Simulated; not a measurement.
# SmBa2SbO6, PBEsol: a self-consistent calculation at fixed positions

Program: an electronic-structure code (development build), plane waves with its own PAW datasets. The cell is a slab in vacuum. It was generated, and needn't be a real material.

## Input

Lengths are in Å, energies in eV and positions fractional. Keys for the starting density, mixing and convergence are left out.

```yaml
crystal:
  lattice:
    - [5.970089, 0.0, 0.0]
    - [2.878078, -5.125137, 0.0]
    - [0.0, 0.0, 20.66567219]
  atoms:
    - { symbol: Sm, position: [0.552992, 0.53397, 0.41131012] }
    - { symbol: Ba, position: [0.564741, 0.536956, 0.58868989] }
    - { symbol: Ba, position: [0.873311, 0.876149, 0.47104721] }
    - { symbol: Sb, position: [0.225449, 0.199716, 0.53073108] }
    - { symbol: O, position: [0.367244, 0.360858, 0.4739255] }
    - { symbol: O, position: [0.532449, 0.047398, 0.58606886] }
    - { symbol: O, position: [0.063095, 0.042212, 0.58394324] }
    - { symbol: O, position: [0.905215, 0.352464, 0.47328952] }
    - { symbol: O, position: [0.071158, 0.504672, 0.58476824] }
    - { symbol: O, position: [0.380235, 0.885931, 0.47630769] }
kpoints:
  mp_grid: { grid: [4, 4, 1], shift: [0.0, 0.5, 0.0] }
magnetization:
  spin_polarized: false
scf:
  occupations: { method: fermi_dirac }
  lower_state_search: "off"
hamiltonian:
  pseudopotentials: { kind: paw }
  xc: pbesol
efield:
  axis: 3
  dipole_correction: true
basis:
  ecutwfc: 420
```

## Result

- Free energy: -29642.3346 eV per cell, -2964.2335 eV per atom (its zero depends on the PAW datasets)
- Energy extrapolated to zero smearing: -29641.8308 eV per cell
- Valence electrons: 87
- k-points at the start of the run: 8
- Spin: not polarised

Electrons near each atom are the smooth valence density's integral over a sphere (radii in Å: Sm 1.40, Ba 1.40, Sb 1.40, O 0.95). The spheres may overlap, only waves up to 11 Å⁻¹ are summed, and the values aren't ionic charges.

| Atom | Electrons |
|---|---|
| Sm 1 | 13.87 |
| Ba 2 | 7.31 |
| Ba 3 | 7.34 |
| Sb 4 | 14.21 |
| O 5 | 5.69 |
| O 6 | 5.56 |
| O 7 | 5.54 |
| O 8 | 5.64 |
| O 9 | 5.58 |
| O 10 | 5.68 |

Long-wave Fourier components of the smooth valence density, as its integral over the cell times exp(-iG·r), in electrons:

| h k l | d, Å | Re | Im |
|---|---|---|---|
| 0 0 1 | 20.666 | -78.8 | 4.32 |
| 0 0 2 | 10.333 | 57.5 | -6.95 |
| 0 0 3 | 6.889 | -30.5 | 6.64 |
| 1 0 0 | 5.205 | -9.69 | -8.74 |
| 0 0 4 | 5.166 | 6.22 | -3.32 |
| 0 1 0 | 5.125 | -7.50 | -10.7 |
| 1 1 0 | 5.112 | -2.01 | -12.8 |
| 1 0 1 | 5.048 | 12.5 | 14.4 |
| 1 0 -1 | 5.048 | 2.84 | 3.65 |
| 0 1 1 | 4.974 | 9.65 | 16.7 |
| 0 1 -1 | 4.974 | 1.46 | 4.46 |
| 1 1 1 | 4.962 | 2.26 | 4.07 |
| 1 1 -1 | 4.962 | 4.42 | 18.9 |
| 1 0 2 | 4.649 | -11.2 | -18.9 |

This state isn't known to be the ground state.
